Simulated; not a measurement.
# Bi4O10As2, a composed functional: a self-consistent calculation at fixed positions

Program: an electronic-structure code (development build), plane waves with its own PAW datasets. The cell is a known structure type with other elements put in, at an estimated volume. It was generated, and needn't be a real material.

## Input

Lengths are in Å, energies in eV and positions fractional. Keys for the starting density, mixing and convergence are left out.

```yaml
crystal:
  lattice:
    - [0.0, 5.567715, 0.0]
    - [7.94005, -2.783857, 0.0]
    - [0.0, 0.0, -5.449123]
  atoms:
    - { symbol: Bi, position: [0.38585, 0.33554, 0.75] }
    - { symbol: Bi, position: [0.61415, 0.66446, 0.25] }
    - { symbol: Bi, position: [0.05031, 0.66446, 0.75] }
    - { symbol: Bi, position: [0.94969, 0.33554, 0.25] }
    - { symbol: O, position: [0.579, 0.0, 0.471] }
    - { symbol: O, position: [0.421, 0.0, 0.971] }
    - { symbol: O, position: [0.2638, 0.1916, 0.334] }
    - { symbol: O, position: [0.7362, 0.8084, 0.834] }
    - { symbol: O, position: [0.0722, 0.8084, 0.334] }
    - { symbol: O, position: [0.9278, 0.1916, 0.834] }
    - { symbol: As, position: [0.6862, 0.0, 0.7874] }
    - { symbol: As, position: [0.3138, 0.0, 0.2874] }
    - { symbol: O, position: [0.735, 0.506, 0.525] }
    - { symbol: O, position: [0.265, 0.494, 0.025] }
    - { symbol: O, position: [0.229, 0.494, 0.525] }
    - { symbol: O, position: [0.771, 0.506, 0.025] }
kpoints:
  mp_grid: { grid: [4, 3, 4], shift: [0.5, 0.5, 0.0] }
magnetization:
  spin_polarized: false
scf:
  occupations: { method: fermi_dirac }
  lower_state_search: "off"
hamiltonian:
  pseudopotentials: { kind: paw }
  xc: { exchange: r2scan, correlation: pbe }
basis:
  ecutwfc: 500
```

## Result

- Free energy: -65044.3539 eV per cell, -4065.2721 eV per atom (its zero depends on the PAW datasets)
- Energy extrapolated to zero smearing: -65044.3208 eV per cell
- Valence electrons: 150
- k-points at the start of the run: 18
- Spin: not polarised

Electrons near each atom are the smooth valence density's integral over a sphere (radii in Å: Bi 1.40, O 0.95, As 1.40). The spheres may overlap, only waves up to 11 Å⁻¹ are summed, and the values aren't ionic charges.

| Atom | Electrons |
|---|---|
| Bi 1 | 12.60 |
| Bi 2 | 12.60 |
| Bi 3 | 12.60 |
| Bi 4 | 12.60 |
| O 5 | 5.83 |
| O 6 | 5.83 |
| O 7 | 5.75 |
| O 8 | 5.75 |
| O 9 | 5.75 |
| O 10 | 5.75 |
| As 11 | 15.81 |
| As 12 | 15.81 |
| O 13 | 5.72 |
| O 14 | 5.72 |
| O 15 | 5.72 |
| O 16 | 5.72 |

Long-wave Fourier components of the smooth valence density, as its integral over the cell times exp(-iG·r), in electrons:

| h k l | d, Å | Re | Im |
|---|---|---|---|
| 0 1 0 | 7.940 | -2.92 | 0.00 |
| 1 0 0 | 5.254 | -5.57 | 0.00 |
| 1 -1 0 | 5.254 | -5.57 | 0.00 |
| 0 2 0 | 3.970 | 19.2 | 0.00 |
| 1 1 0 | 3.836 | -28.7 | 0.00 |
| 1 -2 0 | 3.836 | -28.7 | 0.00 |
| 1 0 1 | 3.782 | -13.1 | 7.24 |
| 1 0 -1 | 3.782 | 13.1 | 7.24 |
| 1 -1 1 | 3.782 | -13.1 | 7.24 |
| 1 -1 -1 | 3.782 | 13.1 | 7.24 |
| 1 1 1 | 3.137 | -46.0 | -1.74 |
| 1 1 -1 | 3.137 | 46.0 | -1.74 |
| 1 -2 1 | 3.137 | -46.0 | -1.74 |
| 1 -2 -1 | 3.137 | 46.0 | -1.74 |

This state isn't known to be the ground state.
